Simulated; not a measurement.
# ZnBr2, PBE: a self-consistent calculation at fixed positions

Program: an electronic-structure code (development build), plane waves with its own PAW datasets. The cell is disordered. It was generated, and needn't be a real material.

## Input

Lengths are in Å, energies in eV and positions fractional. Keys for the starting density, mixing and convergence are left out.

```yaml
crystal:
  lattice:
    - [4.213712, 0.835319, 0.873613]
    - [0.702026, 5.761719, -0.413566]
    - [0.278875, -0.255536, 3.886509]
  atoms:
    - { symbol: Zn, position: [0.827843, 0.444424, 0.363156] }
    - { symbol: Br, position: [0.398372, 0.141981, 0.634476] }
    - { symbol: Br, position: [0.154359, 0.764332, 0.96532] }
kpoints:
  mp_grid: { grid: [5, 4, 5], shift: [0.5, 0.0, 0.0] }
magnetization:
  spin_polarized: false
scf:
  occupations: { method: fermi_dirac }
  lower_state_search: "off"
hamiltonian:
  pseudopotentials: { kind: paw }
  xc: pbe
basis:
  ecutwfc: 420
```

## Result

- Free energy: -8885.4757 eV per cell, -2961.8252 eV per atom (its zero depends on the PAW datasets)
- Energy extrapolated to zero smearing: -8885.4595 eV per cell
- Valence electrons: 26
- k-points at the start of the run: 51
- Spin: not polarised

Electrons near each atom are the smooth valence density's integral over a sphere (radii in Å: Zn 1.40, Br 1.40). The spheres may overlap, only waves up to 11 Å⁻¹ are summed, and the values aren't ionic charges.

| Atom | Electrons |
|---|---|
| Zn 1 | 10.55 |
| Br 2 | 5.92 |
| Br 3 | 5.93 |

Long-wave Fourier components of the smooth valence density, as its integral over the cell times exp(-iG·r), in electrons:

| h k l | d, Å | Re | Im |
|---|---|---|---|
| 0 1 0 | 5.435 | -5.88 | -2.36 |
| 1 0 0 | 3.992 | 3.43 | 2.25 |
| 1 1 0 | 3.905 | -1.71 | -6.11 |
| 0 0 1 | 3.686 | -4.76 | -3.22 |
| 0 1 -1 | 3.414 | 5.27 | -0.76 |
| 1 0 1 | 3.251 | 8.63 | -10.9 |
| 1 1 1 | 2.897 | -2.35 | 5.61 |
| 1 -1 0 | 2.799 | -7.94 | -9.34 |
| 0 1 1 | 2.783 | 2.94 | 12.2 |
| 0 2 0 | 2.718 | 3.25 | 3.23 |
| 1 2 0 | 2.711 | -3.52 | 11.9 |
| 1 -1 1 | 2.694 | 0.16 | 7.61 |
| 1 1 -1 | 2.506 | 9.66 | 5.64 |
| 0 2 -1 | 2.457 | -10.0 | 3.29 |

This state isn't known to be the ground state.
